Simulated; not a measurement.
# Bi2Cs6, HSE06: a self-consistent calculation at fixed positions

Program: an electronic-structure code (development build), plane waves with its own PAW datasets. The cell is a known structure type with other elements put in, at an estimated volume. It was generated, and needn't be a real material.

## Input

Lengths are in Å, energies in eV and positions fractional. Keys for the starting density, mixing and convergence are left out.

```yaml
crystal:
  lattice:
    - [3.2227, 5.581874, 0.0]
    - [-3.2227, 5.581874, 0.0]
    - [0.0, 0.0, 11.406207]
  atoms:
    - { symbol: Bi, position: [0.3333, 0.3334, 0.25] }
    - { symbol: Bi, position: [0.6666, 0.6667, 0.75] }
    - { symbol: Cs, position: [0.0, 0.0, 0.25] }
    - { symbol: Cs, position: [0.0, 0.0, 0.75] }
    - { symbol: Cs, position: [0.3333, 0.3334, 0.583] }
    - { symbol: Cs, position: [0.6666, 0.6667, 0.083] }
    - { symbol: Cs, position: [0.3333, 0.3334, 0.917] }
    - { symbol: Cs, position: [0.6667, 0.6667, 0.417] }
kpoints:
  mp_grid: { grid: [2, 2, 1], shift: [0, 0, 0] }
magnetization:
  spin_polarized: false
scf:
  occupations: { method: methfessel_paxton, width: 0.0169 }
hamiltonian:
  pseudopotentials: { kind: paw }
  xc: hse06
basis:
  ecutwfc: 420
```

## Result

The hybrid ran on the mesh above. Its free energy and density were then corrected to a 3×3×2 mesh, by adding the change that a PBE run showed between the two meshes.

- Free energy: -58857.7190 eV per cell, -7357.2149 eV per atom (its zero depends on the PAW datasets)
- Valence electrons: 84
- k-points at the start of the run: 4
- Spin: not polarised

Electrons near each atom are the smooth valence density's integral over a sphere (radii in Å: Bi 1.40, Cs 1.40). The spheres may overlap, only waves up to 11 Å⁻¹ are summed, and the values aren't ionic charges.

| Atom | Electrons |
|---|---|
| Bi 1 | 12.92 |
| Bi 2 | 12.92 |
| Cs 3 | 6.71 |
| Cs 4 | 6.71 |
| Cs 5 | 6.70 |
| Cs 6 | 6.70 |
| Cs 7 | 6.70 |
| Cs 8 | 6.70 |

Long-wave Fourier components of the smooth valence density, as the integral over the cell of the density times exp(-iG·r), in electrons:

| h k l | d, Å | Re | Im |
|---|---|---|---|
| 0 0 2 | 5.703 | -25.8 | 0.00 |
| 1 0 0 | 5.582 | -12.9 | -0.01 |
| 0 1 0 | 5.582 | -12.9 | 0.01 |
| 1 1 0 | 5.582 | -12.9 | 0.00 |
| 0 1 1 | 5.014 | -10.8 | 0.00 |
| 0 1 -1 | 5.014 | 10.8 | 0.00 |
| 1 0 1 | 5.014 | -10.8 | -0.01 |
| 1 0 -1 | 5.014 | 10.8 | 0.00 |
| 1 1 1 | 5.014 | 10.8 | 0.00 |
| 1 1 -1 | 5.014 | -10.8 | 0.00 |
| 1 0 2 | 3.989 | -3.84 | 0.00 |
| 1 0 -2 | 3.989 | -3.83 | 0.00 |
| 0 1 2 | 3.989 | -3.84 | 0.00 |
| 0 1 -2 | 3.989 | -3.84 | 0.00 |

This state isn't known to be the ground state.
